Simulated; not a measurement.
# PbNiF6, r2SCAN: a self-consistent calculation at fixed positions

Program: an electronic-structure code (development build), plane waves with its own PAW datasets. The cell is strained, with displaced atoms. It was generated, and needn't be a real material.

## Input

Lengths are in Å, energies in eV and positions fractional. Keys for the starting density, mixing and convergence are left out.

```yaml
crystal:
  lattice:
    - [2.524271, 4.559271, 0.018375]
    - [-2.731047, 4.678652, 0.07206]
    - [0.020839, -3.032536, 4.635284]
  atoms:
    - { symbol: Pb, position: [0.502796, 0.511681, 0.507509] }
    - { symbol: Ni, position: [0.994032, 0.994859, 0.988759] }
    - { symbol: F, position: [0.245259, 0.614333, 0.759169] }
    - { symbol: F, position: [0.899649, 0.235908, 0.762766] }
    - { symbol: F, position: [0.619192, 0.903646, 0.768922] }
    - { symbol: F, position: [0.762272, 0.387242, 0.232372] }
    - { symbol: F, position: [0.098954, 0.763544, 0.239157] }
    - { symbol: F, position: [0.370351, 0.103023, 0.231599] }
kpoints:
  mp_grid: { grid: [4, 4, 4], shift: [0.0, 0.0, 0.0] }
magnetization:
  spin_polarized: false
scf:
  occupations: { method: fermi_dirac }
  lower_state_search: "off"
hamiltonian:
  pseudopotentials: { kind: paw }
  xc: r2scan
basis:
  ecutwfc: 500
```

## Result

- Free energy: -22622.8897 eV per cell, -2827.8612 eV per atom (its zero depends on the PAW datasets)
- Energy extrapolated to zero smearing: -22622.8170 eV per cell
- Valence electrons: 74
- k-points at the start of the run: 36
- Spin: not polarised

Electrons near each atom are the smooth valence density's integral over a sphere (radii in Å: Pb 1.40, Ni 1.38, F 0.96). The spheres may overlap, only waves up to 11 Å⁻¹ are summed, and the values aren't ionic charges.

| Atom | Electrons |
|---|---|
| Pb 1 | 11.97 |
| Ni 2 | 17.70 |
| F 3 | 6.71 |
| F 4 | 6.71 |
| F 5 | 6.71 |
| F 6 | 6.69 |
| F 7 | 6.70 |
| F 8 | 6.68 |

Long-wave Fourier components of the smooth valence density, as its integral over the cell times exp(-iG·r), in electrons:

| h k l | d, Å | Re | Im |
|---|---|---|---|
| 0 0 1 | 4.664 | 8.85 | 1.54 |
| 0 1 0 | 4.453 | 7.24 | 1.02 |
| 1 1 -1 | 4.358 | 7.62 | -0.29 |
| 1 0 0 | 4.256 | 7.40 | 0.46 |
| 1 1 0 | 3.886 | 27.0 | -0.11 |
| 0 1 -1 | 3.827 | 26.9 | -1.26 |
| 1 0 -1 | 3.785 | 26.7 | 0.71 |
| 0 1 1 | 2.834 | 17.7 | 0.41 |
| 1 1 -2 | 2.762 | 17.1 | -0.49 |
| 1 0 1 | 2.747 | 16.3 | 0.73 |
| 1 2 -1 | 2.708 | 2.90 | -0.28 |
| 1 -1 0 | 2.625 | 5.17 | 0.46 |
| 2 1 -1 | 2.604 | 4.96 | 0.08 |
| 1 1 1 | 2.413 | 4.09 | 2.48 |

This state isn't known to be the ground state.
